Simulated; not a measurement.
# Na5P2S8, r2SCAN: a self-consistent calculation at fixed positions

Program: an electronic-structure code (development build), plane waves with its own PAW datasets. The cell is a crystal's, with a point defect. It was generated, and needn't be a real material.

## Input

Lengths are in Å, energies in eV and positions fractional. Keys for the starting density, mixing and convergence are left out.

```yaml
crystal:
  lattice:
    - [7.155514, -0.004552, 0.001109]
    - [-0.004552, 7.164565, 0.001681]
    - [0.001129, 0.001711, 7.280869]
  atoms:
    - { symbol: Na, position: [0.996769, 0.493866, 0.440575] }
    - { symbol: Na, position: [0.494111, 0.996868, 0.559537] }
    - { symbol: Na, position: [0.01375, 0.505207, 0.942773] }
    - { symbol: Na, position: [0.008582, 0.997456, 0.997118] }
    - { symbol: Na, position: [0.517654, 0.501926, 0.488175] }
    - { symbol: P, position: [0.00824, 0.015188, 0.48252] }
    - { symbol: P, position: [0.492243, 0.478251, 0.989716] }
    - { symbol: S, position: [0.323828, 0.323901, 0.15417] }
    - { symbol: S, position: [0.33519, 0.700626, 0.838712] }
    - { symbol: S, position: [0.685293, 0.642889, 0.177402] }
    - { symbol: S, position: [0.648178, 0.29491, 0.853582] }
    - { symbol: S, position: [0.798777, 0.148441, 0.347252] }
    - { symbol: S, position: [0.851841, 0.818153, 0.652331] }
    - { symbol: S, position: [0.186967, 0.865228, 0.337409] }
    - { symbol: S, position: [0.135517, 0.212039, 0.646602] }
kpoints:
  mp_grid: { grid: [3, 3, 3], shift: [0.0, 0.0, 0.5] }
magnetization:
  spin_polarized: false
scf:
  occupations: { method: cold, width: 0.0688 }
  lower_state_search: "off"
hamiltonian:
  pseudopotentials: { kind: paw }
  xc: r2scan
basis:
  ecutwfc: 500
```

## Result

- Free energy: -16220.0464 eV per cell, -1081.3364 eV per atom (its zero depends on the PAW datasets)
- Energy extrapolated to zero smearing: -16220.0485 eV per cell
- Valence electrons: 103
- k-points at the start of the run: 14
- Spin: not polarised

Electrons near each atom are the smooth valence density's integral over a sphere (radii in Å: Na 1.40, P 1.39, S 1.32). The spheres may overlap, only waves up to 11 Å⁻¹ are summed, and the values aren't ionic charges.

| Atom | Electrons |
|---|---|
| Na 1 | 8.22 |
| Na 2 | 8.19 |
| Na 3 | 8.19 |
| Na 4 | 8.13 |
| Na 5 | 8.17 |
| P 6 | 5.53 |
| P 7 | 5.20 |
| S 8 | 5.42 |
| S 9 | 5.23 |
| S 10 | 5.21 |
| S 11 | 5.45 |
| S 12 | 5.43 |
| S 13 | 5.31 |
| S 14 | 5.50 |
| S 15 | 5.44 |

Long-wave Fourier components of the smooth valence density, as its integral over the cell times exp(-iG·r), in electrons:

| h k l | d, Å | Re | Im |
|---|---|---|---|
| 0 0 1 | 7.281 | -8.30 | 1.54 |
| 0 1 0 | 7.165 | -6.84 | -1.79 |
| 1 0 0 | 7.155 | 8.19 | -0.49 |
| 0 1 1 | 5.108 | -7.69 | 2.53 |
| 0 1 -1 | 5.106 | -6.54 | -2.93 |
| 1 0 1 | 5.104 | 7.08 | -4.06 |
| 1 0 -1 | 5.103 | 4.99 | -0.83 |
| 1 -1 0 | 5.066 | 5.69 | -1.69 |
| 1 1 0 | 5.060 | 6.23 | -0.61 |
| 1 -1 -1 | 4.159 | 7.99 | 3.41 |
| 1 -1 1 | 4.158 | 3.61 | -5.85 |
| 1 1 1 | 4.156 | 5.70 | 0.77 |
| 1 1 -1 | 4.154 | 9.02 | 6.60 |
| 0 0 2 | 3.640 | 23.8 | 6.89 |

This state isn't known to be the ground state.
